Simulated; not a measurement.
# PtSbMn, PBE: a self-consistent calculation at fixed positions

Program: an electronic-structure code (development build), plane waves with its own PAW datasets. The cell matches entry 1538786 of the Crystallography Open Database, at 1.042 times its volume per atom.

## Input

Lengths are in Å, energies in eV and positions fractional. Keys for the starting density, mixing and convergence are left out.

```yaml
crystal:
  lattice:
    - [0.0, 3.142891, 3.142891]
    - [3.142891, 0.0, 3.142891]
    - [3.142891, 3.142891, 0.0]
  atoms:
    - { symbol: Pt, position: [0.25, 0.25, 0.25] }
    - { symbol: Sb, position: [0.0, 0.0, 0.0] }
    - { symbol: Mn, position: [0.5, 0.5, 0.5] }
kpoints:
  mp_grid: { grid: [5, 5, 5], shift: [0.0, 0.0, 0.0] }
magnetization:
  spin_polarized: false
scf:
  occupations: { method: fermi_dirac }
  lower_state_search: "off"
hamiltonian:
  pseudopotentials: { kind: paw }
  xc: pbe
basis:
  ecutwfc: 420
```

## Result

- Free energy: -22905.2826 eV per cell, -7635.0942 eV per atom (its zero depends on the PAW datasets)
- Energy extrapolated to zero smearing: -22905.1241 eV per cell
- Valence electrons: 48
- k-points at the start of the run: 10
- Spin: not polarised

Electrons near each atom are the smooth valence density's integral over a sphere (radii in Å: Pt 1.40, Sb 1.40, Mn 1.40). The spheres may overlap, only waves up to 11 Å⁻¹ are summed, and the values aren't ionic charges.

| Atom | Electrons |
|---|---|
| Pt 1 | 17.09 |
| Sb 2 | 13.13 |
| Mn 3 | 14.19 |

Long-wave Fourier components of the smooth valence density, as its integral over the cell times exp(-iG·r), in electrons:

| h k l | d, Å | Re | Im |
|---|---|---|---|
| 0 0 1 | 3.629 | -1.34 | -12.6 |
| 0 1 0 | 3.629 | -1.34 | -12.6 |
| 1 0 0 | 3.629 | -1.34 | -12.6 |
| 1 1 1 | 3.629 | -1.34 | 12.6 |
| 0 1 1 | 3.143 | 8.53 | 0.00 |
| 1 0 1 | 3.143 | 8.53 | 0.00 |
| 1 1 0 | 3.143 | 8.53 | 0.00 |
| 0 1 -1 | 2.222 | 22.4 | 0.00 |
| 1 0 -1 | 2.222 | 22.4 | 0.00 |
| 1 1 2 | 2.222 | 22.4 | 0.00 |
| 1 2 1 | 2.222 | 22.4 | 0.00 |
| 1 -1 0 | 2.222 | 22.4 | 0.00 |
| 2 1 1 | 2.222 | 22.4 | 0.00 |
| 0 1 2 | 1.895 | -1.65 | 5.65 |

This state isn't known to be the ground state.
